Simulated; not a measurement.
# ThSi2Pt2, PBE: a self-consistent calculation at fixed positions

Program: an electronic-structure code (development build), plane waves with its own PAW datasets. The cell is a known structure type with other elements put in, then strained and with its atoms displaced. It was generated, and needn't be a real material.

## Input

Lengths are in Å, energies in eV and positions fractional. Keys for the starting density, mixing and convergence are left out.

```yaml
crystal:
  lattice:
    - [-0.00109, 4.134738, -0.000225]
    - [4.136692, -0.00109, 7.2e-05]
    - [2.067715, 2.067091, -4.901838]
  atoms:
    - { symbol: Th, position: [0.076506, 0.941632, 0.020514] }
    - { symbol: Si, position: [0.462836, 0.383487, 0.231273] }
    - { symbol: Si, position: [0.635871, 0.638501, 0.773025] }
    - { symbol: Pt, position: [0.704514, 0.255146, 0.516172] }
    - { symbol: Pt, position: [0.266107, 0.726179, 0.519033] }
kpoints:
  mp_grid: { grid: [5, 5, 4], shift: [0.0, 0.0, 0.0] }
magnetization:
  spin_polarized: false
scf:
  occupations: { method: fermi_dirac }
  lower_state_search: "off"
hamiltonian:
  pseudopotentials: { kind: paw }
  xc: pbe
basis:
  ecutwfc: 420
```

## Result

- Free energy: -39554.7033 eV per cell, -7910.9407 eV per atom (its zero depends on the PAW datasets)
- Energy extrapolated to zero smearing: -39554.6617 eV per cell
- Valence electrons: 56
- k-points at the start of the run: 51
- Spin: not polarised

Electrons near each atom are the smooth valence density's integral over a sphere (radii in Å: Th 1.40, Si 1.40, Pt 1.40). The spheres may overlap, only waves up to 11 Å⁻¹ are summed, and the values aren't ionic charges.

| Atom | Electrons |
|---|---|
| Th 1 | 8.68 |
| Si 2 | 4.32 |
| Si 3 | 4.16 |
| Pt 4 | 17.51 |
| Pt 5 | 17.35 |

Long-wave Fourier components of the smooth valence density, as its integral over the cell times exp(-iG·r), in electrons:

| h k l | d, Å | Re | Im |
|---|---|---|---|
| 0 0 1 | 4.902 | -21.0 | 2.26 |
| 0 1 0 | 3.811 | 0.40 | 2.15 |
| 0 1 1 | 3.811 | 4.73 | 1.55 |
| 1 0 1 | 3.810 | 7.77 | -2.67 |
| 1 0 0 | 3.810 | -2.95 | -2.21 |
| 1 -1 0 | 2.925 | -16.1 | -3.89 |
| 1 1 1 | 2.924 | -15.7 | -2.59 |
| 0 1 -1 | 2.564 | 4.81 | 1.53 |
| 0 1 2 | 2.564 | 1.81 | 0.42 |
| 1 0 2 | 2.564 | -1.15 | -1.54 |
| 1 0 -1 | 2.564 | 6.10 | -0.34 |
| 1 -1 1 | 2.512 | 18.3 | -3.24 |
| 1 -1 -1 | 2.512 | 19.3 | 0.84 |
| 1 1 2 | 2.511 | 20.1 | -2.10 |

This state isn't known to be the ground state.
